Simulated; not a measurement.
# NiFeO2, a composed functional: a self-consistent calculation at fixed positions

Program: an electronic-structure code (development build), plane waves with its own PAW datasets. The cell is a known structure type with other elements put in, at an estimated volume. It was generated, and needn't be a real material.

## Input

Lengths are in Å, energies in eV and positions fractional. Keys for the starting density, mixing and convergence are left out.

```yaml
crystal:
  lattice:
    - [1.397504, 2.420545, 0.0]
    - [-1.397504, 2.420545, 0.0]
    - [0.0, -1.613697, 5.85527]
  atoms:
    - { symbol: Ni, position: [0.0, 0.0, 0.0], spin: 2.0 }
    - { symbol: Fe, position: [0.5, 0.5, 0.5], spin: -4.0 }
    - { symbol: O, position: [0.11215, 0.11215, 0.33645] }
    - { symbol: O, position: [0.88785, 0.88785, 0.66355] }
kpoints:
  mp_grid: { grid: [5, 5, 2], shift: [0, 0, 0] }
magnetization:
  spin_polarized: true
scf:
  occupations: { method: fermi_dirac, width: 0.0757 }
hamiltonian:
  pseudopotentials: { kind: paw }
  xc: { exchange: pbe, correlation: pbe, exx: { coeff: 0.126 } }
basis:
  ecutwfc: 420
```

## Result

The hybrid ran on the mesh above. Its free energy and density were then corrected to a 7×7×3 mesh, by adding the change that a PBE run showed between the two meshes.

- Free energy: -11451.8244 eV per cell, -2862.9561 eV per atom (its zero depends on the PAW datasets)
- Valence electrons: 46
- k-points at the start of the run: 18
- Spin: collinear
- Total spin moment of the cell: about -0.5 μB

Electrons near each atom are the smooth valence density's integral over a sphere (radii in Å: Ni 1.38, Fe 1.40, O 0.95). The spheres may overlap, only waves up to 11 Å⁻¹ are summed, and the values aren't ionic charges. The spin moments are the program's own, from other spheres that don't overlap.

| Atom | Electrons | Spin moment, μB |
|---|---|---|
| Ni 1 | 17.50 | 0.94 |
| Fe 2 | 17.43 | -0.99 |
| O 3 | 5.81 | 0.01 |
| O 4 | 5.81 | 0.01 |

Long-wave Fourier components of the smooth valence density, as its integral over the cell times exp(-iG·r), in electrons:

| h k l | d, Å | Re | Im |
|---|---|---|---|
| 0 0 1 | 5.855 | -3.59 | 0.00 |
| 0 0 2 | 2.928 | 20.5 | 0.00 |
| 0 1 0 | 2.398 | 7.86 | 0.00 |
| 1 0 0 | 2.398 | 7.86 | 0.00 |
| 1 1 -1 | 2.398 | 7.86 | 0.00 |
| 0 1 -1 | 2.333 | 22.5 | 0.00 |
| 1 0 -1 | 2.333 | 22.5 | 0.00 |
| 1 1 0 | 2.333 | 22.5 | 0.00 |
| 0 1 1 | 2.120 | 13.7 | 0.00 |
| 1 0 1 | 2.120 | 13.7 | 0.00 |
| 1 1 -2 | 2.120 | 13.7 | 0.00 |
| 1 1 1 | 1.993 | -3.44 | 0.00 |
| 0 1 -2 | 1.993 | -3.43 | 0.00 |
| 1 0 -2 | 1.993 | -3.43 | 0.00 |

This state isn't known to be the ground state.
